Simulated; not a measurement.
# SeRb2Cl6, PBE: a self-consistent calculation at fixed positions

Program: an electronic-structure code (development build), plane waves with its own PAW datasets. The cell matches entry 1010186 of the Crystallography Open Database, at 0.992 times its volume per atom.

## Input

Lengths are in Å, energies in eV and positions fractional. Keys for the starting density, mixing and convergence are left out.

```yaml
crystal:
  lattice:
    - [0.0, 4.97594, 4.97594]
    - [4.97594, 0.0, 4.97594]
    - [4.97594, 4.97594, 0.0]
  atoms:
    - { symbol: Se, position: [0.0, 0.0, 0.0] }
    - { symbol: Rb, position: [0.25, 0.25, 0.25] }
    - { symbol: Rb, position: [0.75, 0.75, 0.75] }
    - { symbol: Cl, position: [0.76, 0.24, 0.24] }
    - { symbol: Cl, position: [0.24, 0.76, 0.24] }
    - { symbol: Cl, position: [0.24, 0.76, 0.76] }
    - { symbol: Cl, position: [0.76, 0.24, 0.76] }
    - { symbol: Cl, position: [0.24, 0.24, 0.76] }
    - { symbol: Cl, position: [0.76, 0.76, 0.24] }
kpoints:
  mp_grid: { grid: [3, 3, 3], shift: [0.0, 0.0, 0.0] }
magnetization:
  spin_polarized: false
scf:
  occupations: { method: fermi_dirac }
  lower_state_search: "off"
hamiltonian:
  pseudopotentials: { kind: paw }
  xc: pbe
basis:
  ecutwfc: 420
```

## Result

- Free energy: -18490.8698 eV per cell, -2054.5411 eV per atom (its zero depends on the PAW datasets)
- Energy extrapolated to zero smearing: -18490.8698 eV per cell
- Valence electrons: 76
- k-points at the start of the run: 4
- Spin: not polarised

Electrons near each atom are the smooth valence density's integral over a sphere (radii in Å: Se 1.40, Rb 1.40, Cl 1.28). The spheres may overlap, only waves up to 11 Å⁻¹ are summed, and the values aren't ionic charges.

| Atom | Electrons |
|---|---|
| Se 1 | 14.93 |
| Rb 2 | 7.45 |
| Rb 3 | 7.45 |
| Cl 4 | 6.20 |
| Cl 5 | 6.20 |
| Cl 6 | 6.20 |
| Cl 7 | 6.20 |
| Cl 8 | 6.20 |
| Cl 9 | 6.20 |

Long-wave Fourier components of the smooth valence density, as its integral over the cell times exp(-iG·r), in electrons:

| h k l | d, Å | Re | Im |
|---|---|---|---|
| 0 0 1 | 5.746 | 16.1 | 0.00 |
| 0 1 0 | 5.746 | 16.1 | 0.00 |
| 1 0 0 | 5.746 | 16.1 | 0.00 |
| 1 1 1 | 5.746 | 16.1 | 0.00 |
| 0 1 1 | 4.976 | 11.4 | 0.00 |
| 1 0 1 | 4.976 | 11.4 | 0.00 |
| 1 1 0 | 4.976 | 11.4 | 0.00 |
| 0 1 -1 | 3.518 | 13.1 | 0.00 |
| 1 0 -1 | 3.518 | 13.1 | 0.00 |
| 1 1 2 | 3.518 | 13.1 | 0.00 |
| 1 2 1 | 3.518 | 13.1 | 0.00 |
| 1 -1 0 | 3.518 | 13.1 | 0.00 |
| 2 1 1 | 3.518 | 13.1 | 0.00 |
| 0 1 2 | 3.001 | 10.2 | 0.00 |

This state isn't known to be the ground state.
